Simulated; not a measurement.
# S4Sb4Hf4, a composed functional: a self-consistent calculation at fixed positions

Program: an electronic-structure code (development build), plane waves with its own PAW datasets. The cell is a known structure type with other elements put in, then strained and with its atoms displaced. It was generated, and needn't be a real material.

## Input

Lengths are in Å, energies in eV and positions fractional. Keys for the starting density, mixing and convergence are left out.

```yaml
crystal:
  lattice:
    - [7.535141, -0.081421, 0.021017]
    - [-0.096861, 8.792802, 0.052704]
    - [0.010298, 0.021708, 3.611357]
  atoms:
    - { symbol: S, position: [0.849616, 0.060525, 0.246335] }
    - { symbol: S, position: [0.157929, 0.936725, 0.781228] }
    - { symbol: S, position: [0.323961, 0.442035, 0.236015] }
    - { symbol: S, position: [0.669385, 0.559592, 0.764184] }
    - { symbol: Sb, position: [0.088313, 0.122852, 0.238481] }
    - { symbol: Sb, position: [0.887091, 0.863185, 0.747522] }
    - { symbol: Sb, position: [0.60729, 0.370165, 0.230812] }
    - { symbol: Sb, position: [0.387253, 0.633733, 0.747442] }
    - { symbol: Hf, position: [0.524108, 0.830656, 0.242673] }
    - { symbol: Hf, position: [0.473394, 0.183014, 0.749972] }
    - { symbol: Hf, position: [0.009667, 0.679022, 0.23693] }
    - { symbol: Hf, position: [0.984134, 0.322014, 0.800814] }
kpoints:
  mp_grid: { grid: [3, 2, 5], shift: [0.5, 0.5, 0.5] }
magnetization:
  spin_polarized: false
scf:
  occupations: { method: fermi_dirac }
  lower_state_search: "off"
hamiltonian:
  pseudopotentials: { kind: paw }
  xc: { exchange: r2scan, correlation: pbe }
basis:
  ecutwfc: 500
```

## Result

- Free energy: -92525.3775 eV per cell, -7710.4481 eV per atom (its zero depends on the PAW datasets)
- Energy extrapolated to zero smearing: -92525.2334 eV per cell
- Valence electrons: 188
- k-points at the start of the run: 15
- Spin: not polarised

Electrons near each atom are the smooth valence density's integral over a sphere (radii in Å: S 1.32, Sb 1.40, Hf 1.40). The spheres may overlap, only waves up to 11 Å⁻¹ are summed, and the values aren't ionic charges.

| Atom | Electrons |
|---|---|
| S 1 | 6.30 |
| S 2 | 5.84 |
| S 3 | 5.70 |
| S 4 | 5.72 |
| Sb 5 | 14.28 |
| Sb 6 | 13.85 |
| Sb 7 | 13.70 |
| Sb 8 | 13.63 |
| Hf 9 | 23.88 |
| Hf 10 | 23.93 |
| Hf 11 | 23.97 |
| Hf 12 | 23.97 |

Long-wave Fourier components of the smooth valence density, as its integral over the cell times exp(-iG·r), in electrons:

| h k l | d, Å | Re | Im |
|---|---|---|---|
| 0 1 0 | 8.791 | 0.78 | 0.33 |
| 1 0 0 | 7.534 | 2.43 | 1.66 |
| 1 -1 0 | 5.783 | -1.43 | -0.23 |
| 1 1 0 | 5.660 | -6.01 | 1.07 |
| 0 2 0 | 4.395 | -43.2 | 2.31 |
| 1 -2 0 | 3.833 | 24.6 | 2.43 |
| 2 0 0 | 3.767 | 80.4 | 3.19 |
| 1 2 0 | 3.761 | -25.1 | -3.94 |
| 0 0 1 | 3.611 | 11.6 | -0.86 |
| 2 -1 0 | 3.490 | 10.8 | 2.28 |
| 2 1 0 | 3.435 | -5.14 | -3.20 |
| 0 1 1 | 3.355 | 29.5 | -6.19 |
| 0 1 -1 | 3.326 | -35.4 | -2.80 |
| 1 0 1 | 3.264 | 9.68 | -1.32 |

This state isn't known to be the ground state.
